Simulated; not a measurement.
# Sc2Co4, PBE: a self-consistent calculation at fixed positions

Program: an electronic-structure code (development build), plane waves with its own PAW datasets. The cell is a known structure type with other elements put in, then strained and with its atoms displaced. It was generated, and needn't be a real material.

## Input

Lengths are in Å, energies in eV and positions fractional. Keys for the starting density, mixing and convergence are left out.

```yaml
crystal:
  lattice:
    - [0.009944, 3.546106, 3.564482]
    - [3.576418, -0.002288, 3.576714]
    - [3.573954, 3.555873, 0.000177]
  atoms:
    - { symbol: Sc, position: [0.977282, 0.035187, 0.008237] }
    - { symbol: Sc, position: [0.255745, 0.255297, 0.240447] }
    - { symbol: Co, position: [0.613556, 0.624766, 0.641828] }
    - { symbol: Co, position: [0.128691, 0.617183, 0.629046] }
    - { symbol: Co, position: [0.63277, 0.631274, 0.110613] }
    - { symbol: Co, position: [0.636067, 0.133879, 0.61072] }
kpoints:
  mp_grid: { grid: [5, 5, 5], shift: [0.5, 0.0, 0.0] }
magnetization:
  spin_polarized: false
scf:
  occupations: { method: fermi_dirac }
  lower_state_search: "off"
hamiltonian:
  pseudopotentials: { kind: paw }
  xc: pbe
basis:
  ecutwfc: 420
```

## Result

- Free energy: -24777.7129 eV per cell, -4129.6188 eV per atom (its zero depends on the PAW datasets)
- Energy extrapolated to zero smearing: -24777.5598 eV per cell
- Valence electrons: 90
- k-points at the start of the run: 63
- Spin: not polarised

Electrons near each atom are the smooth valence density's integral over a sphere (radii in Å: Sc 1.40, Co 1.39). The spheres may overlap, only waves up to 11 Å⁻¹ are summed, and the values aren't ionic charges.

| Atom | Electrons |
|---|---|
| Sc 1 | 9.53 |
| Sc 2 | 9.50 |
| Co 3 | 16.74 |
| Co 4 | 16.73 |
| Co 5 | 16.75 |
| Co 6 | 16.76 |

Long-wave Fourier components of the smooth valence density, as its integral over the cell times exp(-iG·r), in electrons:

| h k l | d, Å | Re | Im |
|---|---|---|---|
| 0 1 0 | 4.122 | -13.6 | 9.98 |
| 1 1 1 | 4.119 | -12.4 | -13.4 |
| 0 0 1 | 4.118 | -10.5 | 13.3 |
| 1 0 0 | 4.103 | -12.5 | 13.7 |
| 1 1 0 | 3.571 | 1.16 | -0.09 |
| 0 1 1 | 3.570 | -2.53 | -2.09 |
| 1 0 1 | 3.552 | -0.12 | 0.46 |
| 1 2 1 | 2.529 | 10.4 | -0.54 |
| 0 1 -1 | 2.522 | 10.6 | 3.80 |
| 1 1 2 | 2.521 | 10.7 | 0.15 |
| 1 0 -1 | 2.520 | 10.3 | 2.29 |
| 1 -1 0 | 2.515 | 10.3 | 3.56 |
| 2 1 1 | 2.514 | 10.5 | -2.09 |
| 1 2 0 | 2.156 | 21.1 | 15.1 |

This state isn't known to be the ground state.
